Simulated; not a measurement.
# Nb2P4, r2SCAN: a self-consistent calculation at fixed positions

Program: an electronic-structure code (development build), plane waves with its own PAW datasets. The cell is a known structure type with other elements put in, then strained and with its atoms displaced. It was generated, and needn't be a real material.

## Input

Lengths are in Å, energies in eV and positions fractional. Keys for the starting density, mixing and convergence are left out.

```yaml
crystal:
  lattice:
    - [-0.021244, 3.304891, 0.027615]
    - [4.454768, -1.681746, -0.057924]
    - [-0.756026, 1.602541, -6.370379]
  atoms:
    - { symbol: Nb, position: [0.161631, 0.119308, 0.801621] }
    - { symbol: Nb, position: [0.858527, 0.887668, 0.203527] }
    - { symbol: P, position: [0.394335, 0.69075, 0.902013] }
    - { symbol: P, position: [0.575973, 0.299159, 0.115831] }
    - { symbol: P, position: [0.881227, 0.258433, 0.523254] }
    - { symbol: P, position: [0.143341, 0.76991, 0.481751] }
kpoints:
  mp_grid: { grid: [6, 4, 3], shift: [0.5, 0.0, 0.0] }
magnetization:
  spin_polarized: false
scf:
  occupations: { method: gaussian, width: 0.0604 }
  lower_state_search: "off"
hamiltonian:
  pseudopotentials: { kind: paw }
  xc: r2scan
basis:
  ecutwfc: 500
```

## Result

- Free energy: -12168.1535 eV per cell, -2028.0256 eV per atom (its zero depends on the PAW datasets)
- Energy extrapolated to zero smearing: -12168.1535 eV per cell
- Valence electrons: 46
- k-points at the start of the run: 36
- Spin: not polarised

Electrons near each atom are the smooth valence density's integral over a sphere (radii in Å: Nb 1.40, P 1.39). The spheres may overlap, only waves up to 11 Å⁻¹ are summed, and the values aren't ionic charges.

| Atom | Electrons |
|---|---|
| Nb 1 | 11.60 |
| Nb 2 | 11.66 |
| P 3 | 4.74 |
| P 4 | 4.76 |
| P 5 | 4.78 |
| P 6 | 4.84 |

Long-wave Fourier components of the smooth valence density, as its integral over the cell times exp(-iG·r), in electrons:

| h k l | d, Å | Re | Im |
|---|---|---|---|
| 0 0 1 | 6.391 | 5.05 | -0.34 |
| 0 1 0 | 4.419 | 12.2 | -0.39 |
| 0 1 -1 | 3.830 | -6.09 | 0.27 |
| 0 1 1 | 3.466 | 10.0 | -0.48 |
| 0 0 2 | 3.195 | -7.10 | 0.15 |
| 1 -1 1 | 3.037 | 6.29 | -0.44 |
| 1 0 0 | 3.031 | 7.33 | -1.00 |
| 1 -1 0 | 3.007 | 9.96 | -0.64 |
| 1 0 1 | 2.959 | 8.95 | -0.83 |
| 0 1 -2 | 2.731 | -8.73 | 0.19 |
| 1 0 -1 | 2.561 | -10.3 | 0.05 |
| 1 -1 2 | 2.538 | -10.7 | 0.65 |
| 1 -1 -1 | 2.487 | 3.41 | 0.13 |
| 0 1 2 | 2.468 | -4.85 | 0.34 |

This state isn't known to be the ground state.
